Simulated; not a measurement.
# Sc4Pd6Mn4, a composed functional: a self-consistent calculation at fixed positions

Program: an electronic-structure code (development build), plane waves with its own PAW datasets. The cell is a known structure type with other elements put in, at an estimated volume. It was generated, and needn't be a real material.

## Input

Lengths are in Å, energies in eV and positions fractional. Keys for the starting density, mixing and convergence are left out.

```yaml
crystal:
  lattice:
    - [6.223893, 0.0, 0.0]
    - [0.0, 8.509523, 0.0]
    - [0.0, 0.0, 3.953066]
  atoms:
    - { symbol: Sc, position: [0.391, 0.16984, 0.0] }
    - { symbol: Sc, position: [0.609, 0.83016, 0.0] }
    - { symbol: Sc, position: [0.891, 0.33016, 0.0] }
    - { symbol: Sc, position: [0.109, 0.66984, 0.0] }
    - { symbol: Pd, position: [0.19141, 0.41333, 0.5] }
    - { symbol: Pd, position: [0.80859, 0.58667, 0.5] }
    - { symbol: Pd, position: [0.69141, 0.08667, 0.5] }
    - { symbol: Pd, position: [0.30859, 0.91333, 0.5] }
    - { symbol: Pd, position: [0.0, 0.0, 0.0] }
    - { symbol: Pd, position: [0.5, 0.5, 0.0] }
    - { symbol: Mn, position: [0.0753, 0.1501, 0.5] }
    - { symbol: Mn, position: [0.9247, 0.8499, 0.5] }
    - { symbol: Mn, position: [0.5753, 0.3499, 0.5] }
    - { symbol: Mn, position: [0.4247, 0.6501, 0.5] }
kpoints:
  mp_grid: { grid: [3, 2, 5], shift: [0.0, 0.0, 0.5] }
magnetization:
  spin_polarized: false
scf:
  occupations: { method: fermi_dirac }
  lower_state_search: "off"
hamiltonian:
  pseudopotentials: { kind: paw }
  xc: { exchange: rpw86, correlation: none }
basis:
  ecutwfc: 420
```

## Result

- Free energy: -65795.7607 eV per cell, -4699.6972 eV per atom (its zero depends on the PAW datasets)
- Energy extrapolated to zero smearing: -65795.3521 eV per cell
- Valence electrons: 212
- k-points at the start of the run: 12
- Spin: not polarised

Electrons near each atom are the smooth valence density's integral over a sphere (radii in Å: Sc 1.40, Pd 1.40, Mn 1.40). The spheres may overlap, only waves up to 11 Å⁻¹ are summed, and the values aren't ionic charges.

| Atom | Electrons |
|---|---|
| Sc 1 | 9.74 |
| Sc 2 | 9.74 |
| Sc 3 | 9.74 |
| Sc 4 | 9.74 |
| Pd 5 | 17.61 |
| Pd 6 | 17.61 |
| Pd 7 | 17.61 |
| Pd 8 | 17.61 |
| Pd 9 | 17.76 |
| Pd 10 | 17.76 |
| Mn 11 | 15.10 |
| Mn 12 | 15.10 |
| Mn 13 | 15.10 |
| Mn 14 | 15.10 |

Long-wave Fourier components of the smooth valence density, as its integral over the cell times exp(-iG·r), in electrons:

| h k l | d, Å | Re | Im |
|---|---|---|---|
| 1 1 0 | 5.024 | 25.8 | 0.00 |
| 1 -1 0 | 5.024 | 25.8 | 0.00 |
| 0 2 0 | 4.255 | 22.5 | 0.00 |
| 0 0 1 | 3.953 | -44.8 | 0.00 |
| 1 2 0 | 3.513 | 7.83 | 0.00 |
| 1 -2 0 | 3.513 | -7.83 | 0.00 |
| 2 0 0 | 3.112 | 18.7 | 0.00 |
| 1 1 1 | 3.107 | 6.72 | 0.00 |
| 1 1 -1 | 3.107 | 6.72 | 0.00 |
| 1 -1 1 | 3.107 | 6.72 | 0.00 |
| 1 -1 -1 | 3.107 | 6.72 | 0.00 |
| 2 1 0 | 2.923 | -21.6 | 0.00 |
| 2 -1 0 | 2.923 | 21.6 | 0.00 |
| 0 2 1 | 2.896 | 1.25 | 0.00 |

This state isn't known to be the ground state.
